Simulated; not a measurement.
# Fe4Si3, revPBE with spin-orbit coupling: a self-consistent calculation at fixed positions

Program: an electronic-structure code (development build), plane waves with its own PAW datasets. The cell is a known structure type with other elements put in, at an estimated volume. It was generated, and needn't be a real material.

## Input

Lengths are in Å, energies in eV and positions fractional. Keys for the starting density, mixing and convergence are left out.

```yaml
crystal:
  lattice:
    - [3.427462, 0.0, 0.0]
    - [-1.713731, 2.968271, 0.0]
    - [-1.713731, 0.989424, 8.572948]
  atoms:
    - { symbol: Fe, position: [0.128, 0.872, 0.384], spin: 4, spin_axis: [-0.19478, 0.11246, 0.97438] }
    - { symbol: Fe, position: [0.872, 0.128, 0.616], spin: -4, spin_axis: [-0.19478, 0.11246, 0.97438] }
    - { symbol: Si, position: [0.217, 0.783, 0.651] }
    - { symbol: Si, position: [0.783, 0.217, 0.349] }
    - { symbol: Fe, position: [0.293, 0.707, 0.879], spin: 4, spin_axis: [-0.19478, 0.11246, 0.97438] }
    - { symbol: Fe, position: [0.707, 0.293, 0.121], spin: -4, spin_axis: [-0.19478, 0.11246, 0.97438] }
    - { symbol: Si, position: [0.0, 0.0, 0.0] }
kpoints:
  mp_grid: { grid: [6, 6, 2], shift: [0.0, 0.0, 0.0] }
magnetization:
  noncollinear: true
  spin_orbit: true
scf:
  occupations: { method: fermi_dirac }
hamiltonian:
  pseudopotentials: { kind: paw_fr }
  xc: revpbe
basis:
  ecutwfc: 420
```

## Result

- Free energy: -19844.4940 eV per cell, -2834.9277 eV per atom (its zero depends on the PAW datasets)
- Energy extrapolated to zero smearing: -19844.3879 eV per cell
- Valence electrons: 76
- k-points at the start of the run: 72
- Spin: spinor wavefunctions
- Total spin moment of the cell: about (0.0, 0.0, 0.0) μB

Electrons near each atom are the smooth valence density's integral over a sphere (radii in Å: Fe 1.40, Si 1.40). The spheres may overlap, only waves up to 11 Å⁻¹ are summed, and the values aren't ionic charges. The spin moments are the program's own, under a smooth weight round each atom that overlaps its neighbours', so an atom can show some of a neighbour's spin and they needn't add up to the total.

| Atom | Electrons | Spin moment (x, y, z), μB |
|---|---|---|
| Fe 1 | 16.70 | 0.03, -0.02, -0.13 |
| Fe 2 | 16.70 | -0.03, 0.02, 0.13 |
| Si 3 | 5.40 | 0.00, 0.00, 0.02 |
| Si 4 | 5.40 | 0.00, 0.00, -0.02 |
| Fe 5 | 16.32 | -0.16, 0.10, 0.78 |
| Fe 6 | 16.32 | 0.16, -0.10, -0.78 |
| Si 7 | 4.23 | 0.00, 0.00, 0.00 |

Long-wave Fourier components of the smooth valence density, as its integral over the cell times exp(-iG·r), in electrons:

| h k l | d, Å | Re | Im |
|---|---|---|---|
| 0 0 1 | 8.573 | -1.25 | 0.00 |
| 0 0 2 | 4.287 | 5.12 | 0.00 |
| 0 1 0 | 2.949 | 11.2 | 0.00 |
| 1 0 0 | 2.949 | 11.2 | 0.00 |
| 1 -1 -1 | 2.949 | 11.2 | 0.00 |
| 0 1 1 | 2.892 | -21.0 | 0.00 |
| 1 0 -1 | 2.892 | -21.0 | 0.00 |
| 1 -1 0 | 2.892 | -21.0 | 0.00 |
| 0 0 3 | 2.858 | 1.24 | 0.00 |
| 0 1 -1 | 2.695 | -9.49 | 0.00 |
| 1 0 1 | 2.695 | -9.49 | 0.00 |
| 1 -1 -2 | 2.695 | -9.49 | 0.00 |
| 0 1 2 | 2.571 | -31.8 | 0.00 |
| 1 -1 1 | 2.571 | -31.7 | 0.00 |

This state isn't known to be the ground state.
